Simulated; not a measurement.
# Eu6As8, PBEsol: a self-consistent calculation at fixed positions

Program: an electronic-structure code (development build), plane waves with its own PAW datasets. The cell is a known structure type with other elements put in, at an estimated volume. It was generated, and needn't be a real material.

## Input

Lengths are in Å, energies in eV and positions fractional. Keys for the starting density, mixing and convergence are left out.

```yaml
crystal:
  lattice:
    - [0.0, 8.733716, 2.93322]
    - [0.0, 0.0, 5.86644]
    - [7.182248, 0.0, -2.93322]
  atoms:
    - { symbol: Eu, position: [0.16458, 0.15907, 0.49624] }
    - { symbol: Eu, position: [0.83542, 0.82741, 0.50376] }
    - { symbol: Eu, position: [0.66458, 0.91283, 0.00376] }
    - { symbol: Eu, position: [0.33542, 0.57365, 0.99624] }
    - { symbol: As, position: [0.9998, 0.8393, 0.1652] }
    - { symbol: As, position: [0.0002, 0.6739, 0.8348] }
    - { symbol: As, position: [0.4998, 0.9241, 0.3348] }
    - { symbol: As, position: [0.5002, 0.0891, 0.6652] }
    - { symbol: As, position: [0.8456, 0.425, 0.6798] }
    - { symbol: As, position: [0.1544, 0.5908, 0.3202] }
    - { symbol: As, position: [0.3456, 0.9952, 0.8202] }
    - { symbol: As, position: [0.6544, 0.5206, 0.1798] }
    - { symbol: Eu, position: [0.0, 0.25, 0.0] }
    - { symbol: Eu, position: [0.5, 0.5, 0.5] }
kpoints:
  mp_grid: { grid: [2, 4, 3], shift: [0.5, 0.0, 0.0] }
magnetization:
  spin_polarized: false
scf:
  occupations: { method: gaussian, width: 0.017 }
  lower_state_search: "off"
hamiltonian:
  pseudopotentials: { kind: paw }
  xc: pbesol
basis:
  ecutwfc: 420
```

## Result

- Free energy: -90460.7375 eV per cell, -6461.4813 eV per atom (its zero depends on the PAW datasets)
- Energy extrapolated to zero smearing: -90460.7078 eV per cell
- Valence electrons: 222
- k-points at the start of the run: 12
- Spin: not polarised

Electrons near each atom are the smooth valence density's integral over a sphere (radii in Å: Eu 1.40, As 1.40). The spheres may overlap, only waves up to 11 Å⁻¹ are summed, and the values aren't ionic charges.

| Atom | Electrons |
|---|---|
| Eu 1 | 14.75 |
| Eu 2 | 14.75 |
| Eu 3 | 14.75 |
| Eu 4 | 14.75 |
| As 5 | 14.33 |
| As 6 | 14.33 |
| As 7 | 14.33 |
| As 8 | 14.33 |
| As 9 | 14.21 |
| As 10 | 14.21 |
| As 11 | 14.21 |
| As 12 | 14.21 |
| Eu 13 | 14.76 |
| Eu 14 | 14.76 |

Long-wave Fourier components of the smooth valence density, as its integral over the cell times exp(-iG·r), in electrons:

| h k l | d, Å | Re | Im |
|---|---|---|---|
| 1 0 1 | 5.547 | 13.3 | 0.00 |
| 1 0 -1 | 5.547 | 13.3 | 0.00 |
| 0 1 0 | 5.186 | 0.50 | 24.7 |
| 0 1 -1 | 5.186 | -24.7 | 0.50 |
| 1 1 0 | 5.186 | -24.7 | 0.50 |
| 1 1 -1 | 5.186 | 0.50 | 24.7 |
| 2 0 0 | 4.367 | 32.1 | 0.00 |
| 1 -1 0 | 3.971 | -3.22 | -6.03 |
| 1 -1 1 | 3.971 | 6.03 | -3.22 |
| 2 1 0 | 3.971 | 6.04 | 3.22 |
| 2 1 -1 | 3.971 | -3.22 | 6.04 |
| 2 0 1 | 3.731 | -39.2 | 0.00 |
| 2 0 -1 | 3.731 | 39.2 | 0.00 |
| 0 1 1 | 3.628 | 18.1 | 19.0 |

This state isn't known to be the ground state.
